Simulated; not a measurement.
# PbS, r2SCAN: a self-consistent calculation at fixed positions

Program: an electronic-structure code (development build), plane waves with its own PAW datasets. The cell matches entry 9013403 of the Crystallography Open Database, at 0.983 times its volume per atom.

## Input

Lengths are in Å, energies in eV and positions fractional. Keys for the starting density, mixing and convergence are left out.

```yaml
crystal:
  lattice:
    - [0.0, 2.94927069, 2.94927069]
    - [2.94927069, 0.0, 2.94927069]
    - [2.94927069, 2.94927069, 0.0]
  atoms:
    - { symbol: Pb, position: [0.0, 0.0, 0.0] }
    - { symbol: S, position: [0.5, 0.5, 0.5] }
kpoints:
  mp_grid: { grid: [5, 5, 5], shift: [0.0, 0.0, 0.0] }
magnetization:
  spin_polarized: false
scf:
  occupations: { method: methfessel_paxton, width: 0.114 }
  lower_state_search: "off"
hamiltonian:
  pseudopotentials: { kind: paw }
  xc: r2scan
basis:
  ecutwfc: 500
```

## Result

- Free energy: -12827.9979 eV per cell, -6413.9990 eV per atom (its zero depends on the PAW datasets)
- Energy extrapolated to zero smearing: -12827.9979 eV per cell
- Valence electrons: 20
- k-points at the start of the run: 10
- Spin: not polarised

Electrons near each atom are the smooth valence density's integral over a sphere (radii in Å: Pb 1.40, S 1.32). The spheres may overlap, only waves up to 11 Å⁻¹ are summed, and the values aren't ionic charges.

| Atom | Electrons |
|---|---|
| Pb 1 | 11.85 |
| S 2 | 5.29 |

Long-wave Fourier components of the smooth valence density, as its integral over the cell times exp(-iG·r), in electrons:

| h k l | d, Å | Re | Im |
|---|---|---|---|
| 0 0 1 | 3.405 | 5.15 | 0.00 |
| 0 1 0 | 3.405 | 5.15 | 0.00 |
| 1 0 0 | 3.405 | 5.15 | 0.00 |
| 1 1 1 | 3.405 | 5.15 | 0.00 |
| 0 1 1 | 2.949 | 9.92 | 0.00 |
| 1 0 1 | 2.949 | 9.92 | 0.00 |
| 1 1 0 | 2.949 | 9.92 | 0.00 |
| 0 1 -1 | 2.085 | 5.56 | 0.00 |
| 1 0 -1 | 2.085 | 5.56 | 0.00 |
| 1 1 2 | 2.085 | 5.56 | 0.00 |
| 1 -1 0 | 2.085 | 5.56 | 0.00 |
| 1 2 1 | 2.085 | 5.56 | 0.00 |
| 2 1 1 | 2.085 | 5.56 | 0.00 |
| 0 1 2 | 1.778 | 3.10 | 0.00 |

This state isn't known to be the ground state.
